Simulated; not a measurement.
# Tl2O6B2, r2SCAN: a self-consistent calculation at fixed positions

Program: an electronic-structure code (development build), plane waves with its own PAW datasets. The cell is a known structure type with other elements put in, at an estimated volume. It was generated, and needn't be a real material.

## Input

Lengths are in Å, energies in eV and positions fractional. Keys for the starting density, mixing and convergence are left out.

```yaml
crystal:
  lattice:
    - [2.507411, 4.342959, 0.0]
    - [-2.507411, 4.342959, 0.0]
    - [-2.507411, 1.44765, 5.352112]
  atoms:
    - { symbol: Tl, position: [0.0, 0.0, 0.0] }
    - { symbol: Tl, position: [0.5, 0.0, 0.5] }
    - { symbol: O, position: [0.9638, 0.7862, 0.75] }
    - { symbol: O, position: [0.25, 0.2138, 0.75] }
    - { symbol: O, position: [0.5362, 0.5, 0.75] }
    - { symbol: O, position: [0.0362, 0.2138, 0.25] }
    - { symbol: O, position: [0.75, 0.7862, 0.25] }
    - { symbol: O, position: [0.4638, 0.5, 0.25] }
    - { symbol: B, position: [0.25, 0.5, 0.75] }
    - { symbol: B, position: [0.75, 0.5, 0.25] }
kpoints:
  mp_grid: { grid: [4, 5, 4], shift: [0.0, 0.5, 0.5] }
magnetization:
  spin_polarized: false
scf:
  occupations: { method: methfessel_paxton, width: 0.1139 }
  lower_state_search: "off"
hamiltonian:
  pseudopotentials: { kind: paw }
  xc: r2scan
basis:
  ecutwfc: 500
```

## Result

- Free energy: -26642.7857 eV per cell, -2664.2786 eV per atom (its zero depends on the PAW datasets)
- Energy extrapolated to zero smearing: -26642.7857 eV per cell
- Valence electrons: 68
- k-points at the start of the run: 40
- Spin: not polarised

Electrons near each atom are the smooth valence density's integral over a sphere (radii in Å: Tl 1.40, O 0.95, B 1.15). The spheres may overlap, only waves up to 11 Å⁻¹ are summed, and the values aren't ionic charges.

| Atom | Electrons |
|---|---|
| Tl 1 | 11.22 |
| Tl 2 | 11.22 |
| O 3 | 5.82 |
| O 4 | 5.82 |
| O 5 | 5.82 |
| O 6 | 5.82 |
| O 7 | 5.82 |
| O 8 | 5.82 |
| B 9 | 4.59 |
| B 10 | 4.59 |

Long-wave Fourier components of the smooth valence density, as its integral over the cell times exp(-iG·r), in electrons:

| h k l | d, Å | Re | Im |
|---|---|---|---|
| 1 0 -1 | 3.820 | 8.17 | 0.00 |
| 0 1 0 | 3.820 | 8.17 | 0.00 |
| 1 1 1 | 3.820 | 8.17 | 0.00 |
| 1 0 1 | 2.948 | 20.5 | 0.00 |
| 0 1 2 | 2.948 | 20.5 | 0.00 |
| 1 1 -1 | 2.948 | 20.5 | 0.00 |
| 0 0 2 | 2.676 | -14.7 | 0.00 |
| 1 -1 -1 | 2.507 | 2.13 | 0.00 |
| 2 1 0 | 2.507 | 2.13 | 0.00 |
| 1 2 1 | 2.507 | 2.13 | 0.00 |
| 1 -1 0 | 2.271 | 17.0 | 0.00 |
| 1 -1 -2 | 2.271 | -17.0 | 0.00 |
| 2 1 1 | 2.271 | -17.0 | 0.00 |
| 2 1 -1 | 2.271 | 17.0 | 0.00 |

This state isn't known to be the ground state.
